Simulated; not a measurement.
# BeSKYbSe2, PBE: a self-consistent calculation at fixed positions

Program: an electronic-structure code (development build), plane waves with its own PAW datasets. The cell is a stack of two films. It was generated, and needn't be a real material.

## Input

Lengths are in Å, energies in eV and positions fractional. Keys for the starting density, mixing and convergence are left out.

```yaml
crystal:
  lattice:
    - [3.687705, 0.005627, 0.005511]
    - [1.838979, -3.369088, 0.041703]
    - [0.017246, -0.140736, 12.302716]
  atoms:
    - { symbol: Be, position: [0.659924, 0.089033, 0.065512] }
    - { symbol: S, position: [0.972888, 0.452426, 0.123619] }
    - { symbol: K, position: [0.038532, 0.853918, 0.348301] }
    - { symbol: Yb, position: [0.394722, 0.197299, 0.729776] }
    - { symbol: Se, position: [0.698265, 0.568331, 0.575583] }
    - { symbol: Se, position: [0.007492, 0.852724, 0.892964] }
kpoints:
  mp_grid: { grid: [6, 5, 2], shift: [0.0, 0.5, 0.0] }
magnetization:
  spin_polarized: false
scf:
  occupations: { method: fermi_dirac }
  lower_state_search: "off"
hamiltonian:
  pseudopotentials: { kind: paw }
  xc: pbe
basis:
  ecutwfc: 420
```

## Result

- Free energy: -27271.7193 eV per cell, -4545.2866 eV per atom (its zero depends on the PAW datasets)
- Energy extrapolated to zero smearing: -27271.6332 eV per cell
- Valence electrons: 73
- k-points at the start of the run: 32
- Spin: not polarised

Electrons near each atom are the smooth valence density's integral over a sphere (radii in Å: Be 1.31, S 1.32, K 1.40, Yb 1.40, Se 1.40). The spheres may overlap, only waves up to 11 Å⁻¹ are summed, and the values aren't ionic charges.

| Atom | Electrons |
|---|---|
| Be 1 | 1.59 |
| S 2 | 5.30 |
| K 3 | 7.82 |
| Yb 4 | 21.98 |
| Se 5 | 15.02 |
| Se 6 | 15.00 |

Long-wave Fourier components of the smooth valence density, as its integral over the cell times exp(-iG·r), in electrons:

| h k l | d, Å | Re | Im |
|---|---|---|---|
| 0 0 1 | 12.300 | -3.78 | 28.3 |
| 0 0 2 | 6.150 | -10.4 | -2.16 |
| 0 0 3 | 4.100 | 2.98 | 1.45 |
| 0 1 0 | 3.371 | 2.88 | 0.84 |
| 0 1 1 | 3.271 | 21.5 | 5.85 |
| 1 0 0 | 3.240 | 2.25 | -0.45 |
| 0 1 -1 | 3.232 | -0.53 | -2.70 |
| 1 1 0 | 3.231 | -6.70 | 9.29 |
| 1 0 -1 | 3.139 | 7.26 | 6.84 |
| 1 1 1 | 3.136 | -3.21 | 1.53 |
| 1 0 1 | 3.126 | 17.6 | -21.0 |
| 1 1 -1 | 3.115 | 11.7 | 24.7 |
| 0 0 4 | 3.075 | -5.82 | -1.28 |
| 0 1 2 | 2.985 | -23.6 | 36.3 |

This state isn't known to be the ground state.
